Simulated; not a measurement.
# Sr2Cl4O8, a composed functional: a self-consistent calculation at fixed positions

Program: an electronic-structure code (development build), plane waves with its own PAW datasets. The cell is a slab in vacuum. It was generated, and needn't be a real material.

## Input

Lengths are in Å, energies in eV and positions fractional. Keys for the starting density, mixing and convergence are left out.

```yaml
crystal:
  lattice:
    - [7.248843, 0.0, 0.0]
    - [0.209567, -5.838265, 0.0]
    - [0.0, 0.0, 21.84570187]
  atoms:
    - { symbol: Sr, position: [0.749733, 0.7692, 0.55030966] }
    - { symbol: Sr, position: [0.588602, 0.258601, 0.43112431] }
    - { symbol: Cl, position: [0.29363, 0.757305, 0.47739553] }
    - { symbol: Cl, position: [0.850036, 0.776339, 0.38909256] }
    - { symbol: Cl, position: [0.039388, 0.226585, 0.50731967] }
    - { symbol: Cl, position: [0.468043, 0.28721, 0.5904333] }
    - { symbol: O, position: [0.363334, 0.904104, 0.41074907] }
    - { symbol: O, position: [0.797223, 0.904622, 0.44214332] }
    - { symbol: O, position: [0.059786, 0.612129, 0.61090744] }
    - { symbol: O, position: [0.493833, 0.596075, 0.49623773] }
    - { symbol: O, position: [0.990747, 0.120698, 0.55825552] }
    - { symbol: O, position: [0.540508, 0.108161, 0.54723972] }
    - { symbol: O, position: [0.661015, 0.448508, 0.60869105] }
    - { symbol: O, position: [0.869197, 0.407588, 0.48557581] }
kpoints:
  mp_grid: { grid: [3, 3, 1], shift: [0.5, 0.5, 0.0] }
magnetization:
  spin_polarized: false
scf:
  occupations: { method: fermi_dirac }
  lower_state_search: "off"
hamiltonian:
  pseudopotentials: { kind: paw }
  xc: { exchange: rpw86, correlation: lda }
efield:
  axis: 3
  dipole_correction: true
  amplitude: 0.093
basis:
  ecutwfc: 420
```

## Result

- Free energy: -16334.3724 eV per cell, -1166.7409 eV per atom (its zero depends on the PAW datasets)
- Energy extrapolated to zero smearing: -16334.1504 eV per cell
- Valence electrons: 96
- k-points at the start of the run: 5
- Spin: not polarised

Electrons near each atom are the smooth valence density's integral over a sphere (radii in Å: Sr 1.40, Cl 1.28, O 0.95). The spheres may overlap, only waves up to 11 Å⁻¹ are summed, and the values aren't ionic charges.

| Atom | Electrons |
|---|---|
| Sr 1 | 8.07 |
| Sr 2 | 7.98 |
| Cl 3 | 6.40 |
| Cl 4 | 7.33 |
| Cl 5 | 8.19 |
| Cl 6 | 7.14 |
| O 7 | 5.51 |
| O 8 | 6.08 |
| O 9 | 5.23 |
| O 10 | 5.62 |
| O 11 | 6.16 |
| O 12 | 5.92 |
| O 13 | 5.54 |
| O 14 | 5.70 |

Long-wave Fourier components of the smooth valence density, as its integral over the cell times exp(-iG·r), in electrons:

| h k l | d, Å | Re | Im |
|---|---|---|---|
| 0 0 1 | 21.846 | -86.0 | 3.16 |
| 0 0 2 | 10.923 | 60.1 | -4.91 |
| 0 0 3 | 7.282 | -28.6 | 4.51 |
| 1 0 0 | 7.244 | -6.31 | 18.8 |
| 1 0 1 | 6.876 | 5.90 | -15.5 |
| 1 0 -1 | 6.876 | 5.76 | -17.6 |
| 1 0 2 | 6.037 | -3.96 | 8.55 |
| 1 0 -2 | 6.037 | -4.74 | 13.0 |
| 0 1 0 | 5.838 | -0.09 | 1.62 |
| 0 1 1 | 5.640 | 5.44 | -8.56 |
| 0 1 -1 | 5.640 | -6.65 | 7.40 |
| 0 0 4 | 5.461 | 2.44 | -2.28 |
| 0 1 2 | 5.149 | -7.53 | 9.89 |
| 0 1 -2 | 5.149 | 11.6 | -13.4 |

This state isn't known to be the ground state.
